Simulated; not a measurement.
# CaMgC2O6, r2SCAN: a self-consistent calculation at fixed positions

Program: an electronic-structure code (development build), plane waves with its own PAW datasets. The cell matches entry 1200014 of the Crystallography Open Database, at 0.979 times its volume per atom.

## Input

Lengths are in Å, energies in eV and positions fractional. Keys for the starting density, mixing and convergence are left out.

```yaml
crystal:
  lattice:
    - [2.38916481, 1.37938023, 5.30263511]
    - [-2.38916481, 1.37938023, 5.30263511]
    - [0.0, -2.75877039, 5.30263511]
  atoms:
    - { symbol: Ca, position: [0.0, 0.0, 0.0] }
    - { symbol: Mg, position: [0.5, 0.5, 0.5] }
    - { symbol: C, position: [0.2429, 0.2429, 0.2429] }
    - { symbol: C, position: [0.7571, 0.7571, 0.7571] }
    - { symbol: O, position: [0.4924, 0.9611, 0.2782] }
    - { symbol: O, position: [0.2782, 0.4924, 0.9611] }
    - { symbol: O, position: [0.9611, 0.2782, 0.4924] }
    - { symbol: O, position: [0.5076, 0.0389, 0.7218] }
    - { symbol: O, position: [0.7218, 0.5076, 0.0389] }
    - { symbol: O, position: [0.0389, 0.7218, 0.5076] }
kpoints:
  mp_grid: { grid: [5, 5, 5], shift: [0.0, 0.0, 0.0] }
magnetization:
  spin_polarized: false
scf:
  occupations: { method: fermi_dirac }
  lower_state_search: "off"
hamiltonian:
  pseudopotentials: { kind: paw }
  xc: r2scan
basis:
  ecutwfc: 500
```

## Result

- Free energy: -7670.5794 eV per cell, -767.0579 eV per atom (its zero depends on the PAW datasets)
- Energy extrapolated to zero smearing: -7670.5794 eV per cell
- Valence electrons: 64
- k-points at the start of the run: 23
- Spin: not polarised

Electrons near each atom are the smooth valence density's integral over a sphere (radii in Å: Ca 1.40, Mg 1.40, C 1.06, O 0.95). The spheres may overlap, only waves up to 11 Å⁻¹ are summed, and the values aren't ionic charges.

| Atom | Electrons |
|---|---|
| Ca 1 | 8.51 |
| Mg 2 | 9.59 |
| C 3 | 6.06 |
| C 4 | 6.06 |
| O 5 | 6.04 |
| O 6 | 6.04 |
| O 7 | 6.04 |
| O 8 | 6.04 |
| O 9 | 6.04 |
| O 10 | 6.04 |

Long-wave Fourier components of the smooth valence density, as its integral over the cell times exp(-iG·r), in electrons:

| h k l | d, Å | Re | Im |
|---|---|---|---|
| 1 1 1 | 5.303 | -5.37 | 0.00 |
| 0 0 1 | 4.005 | -2.92 | 0.00 |
| 0 1 0 | 4.005 | -2.92 | 0.00 |
| 1 0 0 | 4.005 | -2.92 | 0.00 |
| 1 1 0 | 3.671 | 1.82 | 0.00 |
| 0 1 1 | 3.671 | 1.82 | 0.00 |
| 1 0 1 | 3.671 | 1.82 | 0.00 |
| 1 1 2 | 2.867 | 23.1 | 0.00 |
| 1 2 1 | 2.867 | 23.1 | 0.00 |
| 2 1 1 | 2.867 | 23.1 | 0.00 |
| 2 2 2 | 2.651 | -15.9 | 0.00 |
| 2 2 1 | 2.522 | 1.94 | 0.00 |
| 1 2 2 | 2.522 | 1.94 | 0.00 |
| 2 1 2 | 2.522 | 1.94 | 0.00 |

This state isn't known to be the ground state.
